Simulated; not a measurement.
# Bi4Cu4S8, PBEsol: a self-consistent calculation at fixed positions

Program: an electronic-structure code (development build), plane waves with its own PAW datasets. The cell is strained, with displaced atoms. It was generated, and needn't be a real material.

## Input

Lengths are in Å, energies in eV and positions fractional. Keys for the starting density, mixing and convergence are left out.

```yaml
crystal:
  lattice:
    - [6.39534, -0.033753, -0.02534]
    - [-0.021437, 4.018872, 0.031747]
    - [-0.060039, 0.118434, 14.861062]
  atoms:
    - { symbol: Bi, position: [0.242553, 0.212923, 0.064321] }
    - { symbol: Bi, position: [0.315946, 0.750662, 0.562578] }
    - { symbol: Bi, position: [0.712282, 0.248075, 0.431851] }
    - { symbol: Bi, position: [0.769248, 0.717393, 0.914459] }
    - { symbol: Cu, position: [0.269848, 0.285495, 0.826256] }
    - { symbol: Cu, position: [0.246425, 0.740487, 0.317102] }
    - { symbol: Cu, position: [0.762903, 0.263373, 0.692202] }
    - { symbol: Cu, position: [0.746229, 0.767403, 0.171414] }
    - { symbol: S, position: [0.884062, 0.241754, 0.822768] }
    - { symbol: S, position: [0.606533, 0.758788, 0.322766] }
    - { symbol: S, position: [0.331075, 0.233127, 0.69187] }
    - { symbol: S, position: [0.126006, 0.722377, 0.168983] }
    - { symbol: S, position: [0.629633, 0.225752, 0.10002] }
    - { symbol: S, position: [0.882954, 0.787353, 0.598438] }
    - { symbol: S, position: [0.121659, 0.232719, 0.410901] }
    - { symbol: S, position: [0.355194, 0.745944, 0.899652] }
kpoints:
  mp_grid: { grid: [3, 5, 2], shift: [0.0, 0.0, 0.0] }
magnetization:
  spin_polarized: false
scf:
  occupations: { method: fermi_dirac, width: 0.04 }
  lower_state_search: "off"
hamiltonian:
  pseudopotentials: { kind: paw }
  xc: pbesol
basis:
  ecutwfc: 420
```

## Result

- Free energy: -82404.5668 eV per cell, -5150.2854 eV per atom (its zero depends on the PAW datasets)
- Energy extrapolated to zero smearing: -82404.5656 eV per cell
- Valence electrons: 184
- k-points at the start of the run: 16
- Spin: not polarised

Electrons near each atom are the smooth valence density's integral over a sphere (radii in Å: Bi 1.40, Cu 1.40, S 1.32). The spheres may overlap, only waves up to 11 Å⁻¹ are summed, and the values aren't ionic charges.

| Atom | Electrons |
|---|---|
| Bi 1 | 12.73 |
| Bi 2 | 12.57 |
| Bi 3 | 12.68 |
| Bi 4 | 12.75 |
| Cu 5 | 18.86 |
| Cu 6 | 18.42 |
| Cu 7 | 18.50 |
| Cu 8 | 18.47 |
| S 9 | 5.54 |
| S 10 | 5.31 |
| S 11 | 5.37 |
| S 12 | 5.32 |
| S 13 | 5.30 |
| S 14 | 5.13 |
| S 15 | 5.18 |
| S 16 | 5.30 |

Long-wave Fourier components of the smooth valence density, as the integral over the cell of the density times exp(-iG·r), in electrons:

| h k l | d, Å | Re | Im |
|---|---|---|---|
| 0 0 1 | 14.859 | 2.87 | 2.44 |
| 0 0 2 | 7.430 | -18.5 | 3.89 |
| 1 0 0 | 6.395 | -4.97 | -1.17 |
| 1 0 -1 | 5.891 | 3.52 | -1.30 |
| 1 0 1 | 5.857 | -0.16 | 1.02 |
| 0 0 3 | 4.953 | -7.97 | -5.21 |
| 1 0 -2 | 4.866 | -23.5 | -1.61 |
| 1 0 2 | 4.828 | 17.7 | -4.17 |
| 0 1 0 | 4.018 | -1.76 | 0.32 |
| 1 0 -3 | 3.931 | -7.29 | -3.57 |
| 1 0 3 | 3.901 | 5.30 | -5.23 |
| 0 1 1 | 3.894 | 44.9 | -7.38 |
| 0 1 -1 | 3.864 | -46.5 | 5.06 |
| 0 0 4 | 3.715 | -31.9 | -1.52 |

This state isn't known to be the ground state.
